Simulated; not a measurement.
# WCl6, r2SCAN: a self-consistent calculation at fixed positions

Program: an electronic-structure code (development build), plane waves with its own PAW datasets. The cell is strained, with displaced atoms. It was generated, and needn't be a real material.

## Input

Lengths are in Å, energies in eV and positions fractional. Keys for the starting density, mixing and convergence are left out.

```yaml
crystal:
  lattice:
    - [3.221395, 5.422062, 0.046843]
    - [-3.132904, 5.370972, -0.152692]
    - [-2.980172, 1.717478, 5.31038]
  atoms:
    - { symbol: W, position: [0.984157, 0.008973, 0.008052] }
    - { symbol: Cl, position: [0.375178, 0.841537, 0.228951] }
    - { symbol: Cl, position: [0.787048, 0.129636, 0.227316] }
    - { symbol: Cl, position: [0.072467, 0.539437, 0.230892] }
    - { symbol: Cl, position: [0.604317, 0.164536, 0.756497] }
    - { symbol: Cl, position: [0.237433, 0.85511, 0.762406] }
    - { symbol: Cl, position: [0.913738, 0.479886, 0.739934] }
kpoints:
  mp_grid: { grid: [4, 4, 4], shift: [0.5, 0.5, 0.0] }
magnetization:
  spin_polarized: false
scf:
  occupations: { method: fermi_dirac }
  lower_state_search: "off"
hamiltonian:
  pseudopotentials: { kind: paw }
  xc: r2scan
basis:
  ecutwfc: 500
```

## Result

- Free energy: -16904.7343 eV per cell, -2414.9620 eV per atom (its zero depends on the PAW datasets)
- Energy extrapolated to zero smearing: -16904.7338 eV per cell
- Valence electrons: 56
- k-points at the start of the run: 32
- Spin: not polarised

Electrons near each atom are the smooth valence density's integral over a sphere (radii in Å: W 1.40, Cl 1.28). The spheres may overlap, only waves up to 11 Å⁻¹ are summed, and the values aren't ionic charges.

| Atom | Electrons |
|---|---|
| W 1 | 12.62 |
| Cl 2 | 6.23 |
| Cl 3 | 6.46 |
| Cl 4 | 6.20 |
| Cl 5 | 6.20 |
| Cl 6 | 6.22 |
| Cl 7 | 6.17 |

Long-wave Fourier components of the smooth valence density, as its integral over the cell times exp(-iG·r), in electrons:

| h k l | d, Å | Re | Im |
|---|---|---|---|
| 0 0 1 | 5.418 | 13.5 | -0.21 |
| 1 0 0 | 5.293 | 13.9 | 0.66 |
| 1 1 0 | 5.153 | 13.2 | 0.33 |
| 0 1 1 | 5.049 | 14.6 | -1.32 |
| 0 1 0 | 4.659 | 12.1 | 0.41 |
| 1 0 -1 | 4.466 | 11.2 | 2.43 |
| 1 1 1 | 4.452 | 12.4 | -0.37 |
| 1 0 1 | 3.345 | 6.46 | -1.09 |
| 1 1 -1 | 3.279 | 7.04 | 1.49 |
| 1 -1 -1 | 3.172 | -3.93 | 2.52 |
| 0 1 2 | 3.154 | 5.99 | -1.33 |
| 2 1 0 | 3.152 | -3.88 | 0.61 |
| 1 2 1 | 3.106 | -1.67 | -0.73 |
| 0 1 -1 | 2.874 | 5.49 | 0.64 |

This state isn't known to be the ground state.
